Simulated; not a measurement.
# GeS4SrLi2, PBEsol: a self-consistent calculation at fixed positions

Program: an electronic-structure code (development build), plane waves with its own PAW datasets. The cell is strained, with displaced atoms. It was generated, and needn't be a real material.

## Input

Lengths are in Å, energies in eV and positions fractional. Keys for the starting density, mixing and convergence are left out.

```yaml
crystal:
  lattice:
    - [-3.257873, 3.29347, 3.854678]
    - [3.315478, -3.22533, 3.845786]
    - [3.230036, 3.197493, -3.797166]
  atoms:
    - { symbol: Ge, position: [0.537223, 0.493278, 0.025225] }
    - { symbol: S, position: [0.090916, 0.479975, 0.940192] }
    - { symbol: S, position: [0.453784, 0.421129, 0.579815] }
    - { symbol: S, position: [0.514296, 0.074546, 0.952861] }
    - { symbol: S, position: [0.883731, 0.834158, 0.36244] }
    - { symbol: Sr, position: [0.006936, 0.029922, 0.002532] }
    - { symbol: Li, position: [0.746689, 0.271279, 0.503704] }
    - { symbol: Li, position: [0.264403, 0.748863, 0.562681] }
kpoints:
  mp_grid: { grid: [4, 4, 4], shift: [0.0, 0.0, 0.0] }
magnetization:
  spin_polarized: false
scf:
  occupations: { method: fermi_dirac }
  lower_state_search: "off"
hamiltonian:
  pseudopotentials: { kind: paw }
  xc: pbesol
basis:
  ecutwfc: 420
```

## Result

- Free energy: -11699.8739 eV per cell, -1462.4842 eV per atom (its zero depends on the PAW datasets)
- Energy extrapolated to zero smearing: -11699.8738 eV per cell
- Valence electrons: 54
- k-points at the start of the run: 36
- Spin: not polarised

Electrons near each atom are the smooth valence density's integral over a sphere (radii in Å: Ge 1.40, S 1.32, Sr 1.40, Li 1.40). The spheres may overlap, only waves up to 11 Å⁻¹ are summed, and the values aren't ionic charges.

| Atom | Electrons |
|---|---|
| Ge 1 | 13.20 |
| S 2 | 5.29 |
| S 3 | 5.38 |
| S 4 | 5.41 |
| S 5 | 5.46 |
| Sr 6 | 8.05 |
| Li 7 | 3.10 |
| Li 8 | 3.29 |

Long-wave Fourier components of the smooth valence density, as its integral over the cell times exp(-iG·r), in electrons:

| h k l | d, Å | Re | Im |
|---|---|---|---|
| 0 1 0 | 5.024 | -7.31 | -2.72 |
| 1 0 0 | 5.006 | -6.30 | 2.06 |
| 1 0 -1 | 4.950 | -8.04 | 2.43 |
| 0 1 -1 | 4.919 | -6.50 | -2.37 |
| 1 -1 0 | 4.629 | 14.2 | -3.29 |
| 0 0 1 | 4.588 | 15.3 | 0.69 |
| 1 1 -1 | 3.849 | 4.10 | -3.06 |
| 1 -1 -1 | 3.272 | 10.1 | 4.92 |
| 1 -1 1 | 3.245 | 7.55 | -4.74 |
| 1 1 0 | 2.983 | 14.1 | 3.77 |
| 2 0 -1 | 2.963 | 16.4 | -10.3 |
| 0 2 -1 | 2.957 | 19.4 | -6.87 |
| 1 1 -2 | 2.916 | 17.0 | 8.66 |
| 1 -2 0 | 2.745 | -5.35 | 0.12 |

This state isn't known to be the ground state.
